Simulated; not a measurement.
# Na4Ag4As2Ge2Se4, a composed functional: a self-consistent calculation at fixed positions

Program: an electronic-structure code (development build), plane waves with its own PAW datasets. The cell is a stack of two films. It was generated, and needn't be a real material.

## Input

Lengths are in Å, energies in eV and positions fractional. Keys for the starting density, mixing and convergence are left out.

```yaml
crystal:
  lattice:
    - [5.645607, 0.046743, 0.05355]
    - [0.531567, 5.746306, 0.080709]
    - [0.10972, 0.157135, 11.810388]
  atoms:
    - { symbol: Na, position: [0.983873, 0.581679, 0.141525] }
    - { symbol: Na, position: [0.632155, 0.684083, 0.355715] }
    - { symbol: Na, position: [0.295648, 0.277291, 0.398389] }
    - { symbol: Na, position: [0.345969, 0.889739, 0.175952] }
    - { symbol: Ag, position: [0.828505, 0.119118, 0.265532] }
    - { symbol: Ag, position: [0.804994, 0.095372, 0.044767] }
    - { symbol: As, position: [0.556142, 0.378023, 0.155757] }
    - { symbol: As, position: [0.104705, 0.791117, 0.382488] }
    - { symbol: Ag, position: [0.28936, 0.101696, 0.784142] }
    - { symbol: Ag, position: [0.780829, 0.153542, 0.543679] }
    - { symbol: Ge, position: [0.769514, 0.621635, 0.786673] }
    - { symbol: Ge, position: [0.280883, 0.624717, 0.555493] }
    - { symbol: Se, position: [0.511284, 0.413655, 0.671511] }
    - { symbol: Se, position: [0.978202, 0.35502, 0.895636] }
    - { symbol: Se, position: [0.020722, 0.861307, 0.663621] }
    - { symbol: Se, position: [0.574507, 0.860091, 0.912509] }
kpoints:
  mp_grid: { grid: [3, 3, 2], shift: [0.0, 0.0, 0.5] }
magnetization:
  spin_polarized: false
scf:
  occupations: { method: methfessel_paxton, width: 0.0529 }
  lower_state_search: "off"
hamiltonian:
  pseudopotentials: { kind: paw }
  xc:
    exchange: { pbe: { weight: 1.0, kappa: 0.565, mu: 0.1228 } }
    correlation: { pbe: { weight: 1.0, beta: 0.0753 } }
basis:
  ecutwfc: 420
```

## Result

- Free energy: -75666.7846 eV per cell, -4729.1740 eV per atom (its zero depends on the PAW datasets)
- Energy extrapolated to zero smearing: -75666.7852 eV per cell
- Valence electrons: 234
- k-points at the start of the run: 9
- Spin: not polarised

Electrons near each atom are the smooth valence density's integral over a sphere (radii in Å: Na 1.40, Ag 1.40, As 1.40, Ge 1.40, Se 1.40). The spheres may overlap, only waves up to 11 Å⁻¹ are summed, and the values aren't ionic charges.

| Atom | Electrons |
|---|---|
| Na 1 | 8.28 |
| Na 2 | 8.33 |
| Na 3 | 8.31 |
| Na 4 | 8.30 |
| Ag 5 | 18.17 |
| Ag 6 | 18.22 |
| As 7 | 14.09 |
| As 8 | 14.02 |
| Ag 9 | 18.14 |
| Ag 10 | 18.01 |
| Ge 11 | 13.26 |
| Ge 12 | 13.30 |
| Se 13 | 15.27 |
| Se 14 | 15.18 |
| Se 15 | 15.19 |
| Se 16 | 15.15 |

Long-wave Fourier components of the smooth valence density, as its integral over the cell times exp(-iG·r), in electrons:

| h k l | d, Å | Re | Im |
|---|---|---|---|
| 0 0 1 | 11.806 | -2.90 | 13.4 |
| 0 0 2 | 5.903 | -19.1 | -5.61 |
| 0 1 0 | 5.740 | 17.2 | -12.2 |
| 1 0 0 | 5.617 | 6.97 | 27.2 |
| 0 1 1 | 5.217 | 3.51 | -18.8 |
| 0 1 -1 | 5.110 | 10.8 | -6.19 |
| 1 0 1 | 5.104 | 8.25 | 20.6 |
| 1 0 -1 | 5.040 | -15.1 | 27.4 |
| 1 1 0 | 4.232 | 37.0 | 12.0 |
| 0 1 2 | 4.170 | -8.34 | 5.29 |
| 1 0 2 | 4.102 | 14.0 | 16.0 |
| 0 1 -2 | 4.062 | 13.5 | -10.2 |
| 1 0 -2 | 4.037 | -1.65 | -0.38 |
| 1 1 1 | 4.024 | -21.2 | -56.7 |

This state isn't known to be the ground state.
